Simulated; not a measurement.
# O3FTa4N4, r2SCAN: a self-consistent calculation at fixed positions

Program: an electronic-structure code (development build), plane waves with its own PAW datasets. The cell is a crystal's, with a point defect. It was generated, and needn't be a real material.

## Input

Lengths are in Å, energies in eV and positions fractional. Keys for the starting density, mixing and convergence are left out.

```yaml
crystal:
  lattice:
    - [5.074252, 0.08994, -0.030932]
    - [0.091021, 5.146296, 0.012322]
    - [-0.931798, -0.00345, 5.400848]
  atoms:
    - { symbol: O, position: [0.053164, 0.3456, 0.365248] }
    - { symbol: O, position: [0.917196, 0.838552, 0.188502] }
    - { symbol: F, position: [0.896888, 0.672845, 0.636661] }
    - { symbol: O, position: [0.032645, 0.165738, 0.791371] }
    - { symbol: Ta, position: [0.289913, 0.013829, 0.215527] }
    - { symbol: Ta, position: [0.736007, 0.530056, 0.289763] }
    - { symbol: Ta, position: [0.67419, 0.930382, 0.787571] }
    - { symbol: Ta, position: [0.289901, 0.502882, 0.724534] }
    - { symbol: "N", position: [0.457795, 0.744992, 0.474743] }
    - { symbol: "N", position: [0.557978, 0.251101, 0.000981] }
    - { symbol: "N", position: [0.548078, 0.224776, 0.470275] }
    - { symbol: "N", position: [0.425403, 0.740423, 0.966577] }
kpoints:
  mp_grid: { grid: [4, 4, 4], shift: [0.0, 0.5, 0.0] }
magnetization:
  spin_polarized: false
scf:
  occupations: { method: fermi_dirac, width: 0.025 }
  lower_state_search: "off"
hamiltonian:
  pseudopotentials: { kind: paw }
  xc: r2scan
basis:
  ecutwfc: 500
```

## Result

- Free energy: -43841.3242 eV per cell, -3653.4437 eV per atom (its zero depends on the PAW datasets)
- Energy extrapolated to zero smearing: -43841.3160 eV per cell
- Valence electrons: 97
- k-points at the start of the run: 32
- Spin: not polarised

Electrons near each atom are the smooth valence density's integral over a sphere (radii in Å: O 0.95, F 0.96, Ta 1.40, N 1.02). The spheres may overlap, only waves up to 11 Å⁻¹ are summed, and the values aren't ionic charges.

| Atom | Electrons |
|---|---|
| O 1 | 5.85 |
| O 2 | 5.78 |
| F 3 | 6.89 |
| O 4 | 5.62 |
| Ta 5 | 11.24 |
| Ta 6 | 11.72 |
| Ta 7 | 11.43 |
| Ta 8 | 11.42 |
| N 9 | 5.15 |
| N 10 | 4.92 |
| N 11 | 4.92 |
| N 12 | 5.28 |

Long-wave Fourier components of the smooth valence density, as its integral over the cell times exp(-iG·r), in electrons:

| h k l | d, Å | Re | Im |
|---|---|---|---|
| 0 0 1 | 5.395 | -3.93 | 0.49 |
| 0 1 0 | 5.144 | -0.85 | 6.17 |
| 1 0 0 | 4.993 | -6.54 | 2.90 |
| 1 0 -1 | 4.036 | -4.65 | -0.10 |
| 0 1 1 | 3.732 | 8.71 | -1.17 |
| 0 1 -1 | 3.713 | 13.5 | 0.95 |
| 1 1 0 | 3.648 | -9.63 | -2.72 |
| 1 -1 0 | 3.520 | 3.89 | 0.94 |
| 1 0 1 | 3.380 | -2.96 | -3.13 |
| 1 1 -1 | 3.215 | 23.9 | 1.44 |
| 1 -1 -1 | 3.137 | 25.8 | -0.75 |
| 1 1 1 | 2.861 | -9.92 | 1.09 |
| 1 -1 1 | 2.790 | -20.2 | 2.36 |
| 0 0 2 | 2.697 | -16.4 | 2.93 |

This state isn't known to be the ground state.
